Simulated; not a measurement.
# SnF2N2H4, BLYP: a self-consistent calculation at fixed positions

Program: an electronic-structure code (development build), plane waves with its own PAW datasets. The cell is a slab in vacuum. It was generated, and needn't be a real material.

## Input

Lengths are in Å, energies in eV and positions fractional. Keys for the starting density, mixing and convergence are left out.

```yaml
crystal:
  lattice:
    - [3.254653, 0.0, 0.0]
    - [0.044559, -4.988609, 0.0]
    - [0.0, 0.0, 20.99462385]
  atoms:
    - { symbol: Sn, position: [0.609709, 0.296925, 0.59513445] }
    - { symbol: F, position: [0.587806, 0.965361, 0.53769601] }
    - { symbol: F, position: [0.062065, 0.288986, 0.40884649] }
    - { symbol: "N", position: [0.553391, 0.811827, 0.40486555] }
    - { symbol: "N", position: [0.097918, 0.453819, 0.54511568] }
    - { symbol: H, position: [0.561464, 0.603804, 0.40499084] }
    - { symbol: H, position: [0.083785, 0.653488, 0.54253132] }
    - { symbol: H, position: [0.575921, 0.874352, 0.45083903] }
    - { symbol: H, position: [0.089707, 0.38718, 0.49673378] }
kpoints:
  mp_grid: { grid: [6, 4, 1], shift: [0.0, 0.5, 0.0] }
magnetization:
  spin_polarized: false
scf:
  occupations: { method: fermi_dirac }
  lower_state_search: "off"
hamiltonian:
  pseudopotentials: { kind: paw }
  xc: blyp
efield:
  axis: 3
  dipole_correction: true
basis:
  ecutwfc: 420
```

## Result

- Free energy: -8493.0415 eV per cell, -943.6713 eV per atom (its zero depends on the PAW datasets)
- Energy extrapolated to zero smearing: -8492.9679 eV per cell
- Valence electrons: 42
- k-points at the start of the run: 12
- Spin: not polarised

Electrons near each atom are the smooth valence density's integral over a sphere (radii in Å: Sn 1.40, F 0.96, N 1.02, H 0.66). The spheres may overlap, only waves up to 11 Å⁻¹ are summed, and the values aren't ionic charges.

| Atom | Electrons |
|---|---|
| Sn 1 | 12.46 |
| F 2 | 6.69 |
| F 3 | 6.47 |
| N 4 | 4.81 |
| N 5 | 5.39 |
| H 6 | 0.91 |
| H 7 | 0.98 |
| H 8 | 0.97 |
| H 9 | 0.85 |

Long-wave Fourier components of the smooth valence density, as its integral over the cell times exp(-iG·r), in electrons:

| h k l | d, Å | Re | Im |
|---|---|---|---|
| 0 0 1 | 20.995 | -36.5 | 3.51 |
| 0 0 2 | 10.497 | 22.4 | -6.17 |
| 0 0 3 | 6.998 | -5.13 | 7.72 |
| 0 0 4 | 5.249 | -9.23 | -8.49 |
| 0 1 0 | 4.989 | -2.05 | -11.8 |
| 0 1 1 | 4.854 | 6.42 | 8.05 |
| 0 1 -1 | 4.854 | -3.57 | 11.1 |
| 0 1 2 | 4.506 | -7.60 | -1.64 |
| 0 1 -2 | 4.506 | 7.93 | -6.29 |
| 0 0 5 | 4.199 | 16.7 | 8.92 |
| 0 1 3 | 4.062 | 5.21 | -4.74 |
| 0 1 -3 | 4.062 | -9.33 | -0.71 |
| 0 1 4 | 3.616 | -0.57 | 8.69 |
| 0 1 -4 | 3.616 | 7.61 | 7.16 |

This state isn't known to be the ground state.
